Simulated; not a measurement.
# In2Si2F7, r2SCAN: a self-consistent calculation at fixed positions

Program: an electronic-structure code (development build), plane waves with its own PAW datasets. The cell is a known structure type with other elements put in, then strained and with its atoms displaced. It was generated, and needn't be a real material.

## Input

Lengths are in Å, energies in eV and positions fractional. Keys for the starting density, mixing and convergence are left out.

```yaml
crystal:
  lattice:
    - [3.417024, 4.42343, 0.13567]
    - [3.341055, -4.364927, -0.182309]
    - [1.107341, -0.160233, -4.769162]
  atoms:
    - { symbol: In, position: [0.302488, 0.700615, 0.018484] }
    - { symbol: In, position: [0.701854, 0.328377, 0.982326] }
    - { symbol: Si, position: [0.221064, 0.20593, 0.608114] }
    - { symbol: Si, position: [0.782999, 0.781054, 0.405931] }
    - { symbol: F, position: [0.98669, 0.991555, 0.490144] }
    - { symbol: F, position: [0.400167, 0.403758, 0.28119] }
    - { symbol: F, position: [0.619292, 0.628115, 0.709992] }
    - { symbol: F, position: [0.401667, 0.069265, 0.755011] }
    - { symbol: F, position: [0.940173, 0.620333, 0.189448] }
    - { symbol: F, position: [0.60714, 0.949856, 0.200362] }
    - { symbol: F, position: [0.073652, 0.432364, 0.78985] }
kpoints:
  mp_grid: { grid: [4, 4, 4], shift: [0.5, 0.0, 0.0] }
magnetization:
  spin_polarized: false
scf:
  occupations: { method: fermi_dirac }
  lower_state_search: "off"
hamiltonian:
  pseudopotentials: { kind: paw }
  xc: r2scan
basis:
  ecutwfc: 500
```

## Result

- Free energy: -18160.2826 eV per cell, -1650.9348 eV per atom (its zero depends on the PAW datasets)
- Energy extrapolated to zero smearing: -18160.2519 eV per cell
- Valence electrons: 83
- k-points at the start of the run: 32
- Spin: not polarised

Electrons near each atom are the smooth valence density's integral over a sphere (radii in Å: In 1.40, Si 1.40, F 0.96). The spheres may overlap, only waves up to 11 Å⁻¹ are summed, and the values aren't ionic charges.

| Atom | Electrons |
|---|---|
| In 1 | 11.83 |
| In 2 | 11.80 |
| Si 3 | 5.74 |
| Si 4 | 6.62 |
| F 5 | 6.97 |
| F 6 | 6.84 |
| F 7 | 6.90 |
| F 8 | 6.94 |
| F 9 | 6.85 |
| F 10 | 6.86 |
| F 11 | 6.81 |

Long-wave Fourier components of the smooth valence density, as its integral over the cell times exp(-iG·r), in electrons:

| h k l | d, Å | Re | Im |
|---|---|---|---|
| 1 0 0 | 5.344 | -7.62 | 0.96 |
| 0 1 0 | 5.176 | -9.11 | 3.06 |
| 0 0 1 | 4.752 | 13.7 | 0.25 |
| 1 -1 0 | 4.385 | -5.23 | -1.63 |
| 0 1 1 | 3.979 | -5.55 | 0.40 |
| 1 0 1 | 3.842 | -3.84 | 0.31 |
| 1 -1 -1 | 3.345 | -26.6 | 0.59 |
| 1 0 -1 | 3.318 | -11.2 | 0.33 |
| 1 1 0 | 3.285 | -0.21 | 1.82 |
| 0 1 -1 | 3.161 | -16.8 | 1.85 |
| 1 -1 1 | 3.113 | -22.6 | -1.88 |
| 1 1 1 | 3.058 | 21.5 | -3.77 |
| 2 -1 0 | 2.705 | 6.85 | 1.44 |
| 2 0 0 | 2.672 | 4.37 | 0.02 |

This state isn't known to be the ground state.
